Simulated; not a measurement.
# O4CaGeLi2, PBE: a self-consistent calculation at fixed positions

Program: an electronic-structure code (development build), plane waves with its own PAW datasets. The cell is strained, with displaced atoms. It was generated, and needn't be a real material.

## Input

Lengths are in Å, energies in eV and positions fractional. Keys for the starting density, mixing and convergence are left out.

```yaml
crystal:
  lattice:
    - [-2.522262, 2.51337, 3.24658]
    - [2.534353, -2.560919, 3.293071]
    - [2.555087, 2.593744, -3.283645]
  atoms:
    - { symbol: O, position: [0.367975, 0.380068, 0.41951] }
    - { symbol: O, position: [0.636547, 0.058698, 0.015701] }
    - { symbol: O, position: [0.939947, 0.937006, 0.607712] }
    - { symbol: O, position: [0.038513, 0.635095, 0.97574] }
    - { symbol: Ca, position: [0.462584, 0.463304, 0.95801] }
    - { symbol: Ge, position: [0.042963, 0.034365, 0.012541] }
    - { symbol: Li, position: [0.725446, 0.241933, 0.482607] }
    - { symbol: Li, position: [0.263095, 0.753149, 0.513674] }
kpoints:
  mp_grid: { grid: [5, 5, 5], shift: [0.5, 0.5, 0.0] }
magnetization:
  spin_polarized: false
scf:
  occupations: { method: fermi_dirac, width: 0.0264 }
  lower_state_search: "off"
hamiltonian:
  pseudopotentials: { kind: paw }
  xc: pbe
basis:
  ecutwfc: 420
```

## Result

- Free energy: -8797.7346 eV per cell, -1099.7168 eV per atom (its zero depends on the PAW datasets)
- Energy extrapolated to zero smearing: -8797.7346 eV per cell
- Valence electrons: 54
- k-points at the start of the run: 63
- Spin: not polarised

Electrons near each atom are the smooth valence density's integral over a sphere (radii in Å: O 0.95, Ca 1.40, Ge 1.40, Li 1.40). The spheres may overlap, only waves up to 11 Å⁻¹ are summed, and the values aren't ionic charges.

| Atom | Electrons |
|---|---|
| O 1 | 5.83 |
| O 2 | 5.70 |
| O 3 | 5.87 |
| O 4 | 5.71 |
| Ca 5 | 8.61 |
| Ge 6 | 15.05 |
| Li 7 | 4.14 |
| Li 8 | 3.88 |

Long-wave Fourier components of the smooth valence density, as the integral over the cell of the density times exp(-iG·r), in electrons:

| h k l | d, Å | Re | Im |
|---|---|---|---|
| 0 1 -1 | 4.053 | 8.97 | -1.55 |
| 0 1 0 | 4.024 | 6.45 | -3.41 |
| 1 0 -1 | 4.009 | 7.21 | -3.16 |
| 1 0 0 | 3.997 | 6.22 | -3.69 |
| 0 0 1 | 3.628 | 14.2 | 1.82 |
| 1 -1 0 | 3.582 | 14.1 | -0.82 |
| 1 1 -1 | 3.269 | 4.58 | -2.91 |
| 1 -1 1 | 2.553 | 3.94 | 0.10 |
| 1 -1 -1 | 2.545 | 2.62 | -2.04 |
| 1 1 -2 | 2.438 | 14.6 | 9.61 |
| 0 2 -1 | 2.430 | 15.4 | -15.1 |
| 1 1 0 | 2.420 | 14.6 | 11.9 |
| 2 0 -1 | 2.399 | 16.1 | -15.9 |
| 0 1 -2 | 2.172 | 1.38 | 7.50 |

This state isn't known to be the ground state.
